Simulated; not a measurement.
# COSeH3, PBE: a self-consistent calculation at fixed positions

Program: an electronic-structure code (development build), plane waves with its own PAW datasets. The system is an isolated atom, molecule or cluster in a periodic box.

## Input

Lengths are in Å, energies in eV and positions fractional. Keys for the starting density, mixing and convergence are left out.

```yaml
crystal:
  lattice:
    - [10.433478, 0.0, 0.0]
    - [0.0, 12.189787, 0.0]
    - [0.0, 0.0, 11.575971]
  atoms:
    - { symbol: C, position: [0.487612241, 0.432774483, 0.595808168], spin: 1.0 }
    - { symbol: O, position: [0.574827456, 0.463263716, 0.510171009] }
    - { symbol: Se, position: [0.487661497, 0.51171201, 0.380307453] }
    - { symbol: H, position: [0.425172544, 0.505881161, 0.619692547] }
    - { symbol: H, position: [0.427775108, 0.370533788, 0.569908536] }
    - { symbol: H, position: [0.471436922, 0.629466212, 0.413632899] }
kpoints:
  mp_grid: { grid: [1, 1, 1], shift: [0.0, 0.0, 0.0] }
magnetization:
  spin_polarized: true
scf:
  occupations: { method: fermi_dirac }
hamiltonian:
  pseudopotentials: { kind: paw }
  xc: pbe
basis:
  ecutwfc: 420
```

## Result

- Free energy: -6331.1451 eV per cell, -1055.1909 eV per atom (its zero depends on the PAW datasets)
- Energy extrapolated to zero smearing: -6331.1450 eV per cell
- Valence electrons: 29
- k-points at the start of the run: 1
- Spin: collinear
- Total spin moment of the cell: about 1.0 μB

Electrons near each atom are the smooth valence density's integral over a sphere (radii in Å: C 1.06, O 0.95, Se 1.40, H 0.66). The spheres may overlap, only waves up to 11 Å⁻¹ are summed, and the values aren't ionic charges. The spin moments are the program's own, from other spheres that don't overlap.

| Atom | Electrons | Spin moment, μB |
|---|---|---|
| C 1 | 4.45 | 0.14 |
| O 2 | 5.80 | -0.01 |
| Se 3 | 15.26 | 0.02 |
| H 4 | 0.83 | 0.01 |
| H 5 | 0.96 | 0.01 |
| H 6 | 0.69 | 0.00 |

Long-wave Fourier components of the smooth valence density, as its integral over the cell times exp(-iG·r), in electrons:

| h k l | d, Å | Re | Im |
|---|---|---|---|
| 0 1 0 | 12.190 | -27.1 | -1.80 |
| 0 0 1 | 11.576 | -22.8 | -7.43 |
| 1 0 0 | 10.434 | -26.9 | 0.29 |
| 0 1 1 | 8.394 | 23.5 | 9.20 |
| 0 1 -1 | 8.394 | 18.9 | -5.60 |
| 1 1 0 | 7.926 | 25.6 | 1.12 |
| 1 -1 0 | 7.926 | 24.8 | -1.93 |
| 1 0 1 | 7.750 | 20.6 | 6.49 |
| 1 0 -1 | 7.750 | 21.4 | -8.03 |
| 1 1 1 | 6.540 | -21.8 | -8.13 |
| 1 1 -1 | 6.540 | -18.3 | 6.76 |
| 1 -1 1 | 6.540 | -16.6 | -4.61 |
| 1 -1 -1 | 6.540 | -21.8 | 9.40 |
| 0 2 0 | 6.095 | 22.3 | 2.96 |

This state isn't known to be the ground state.
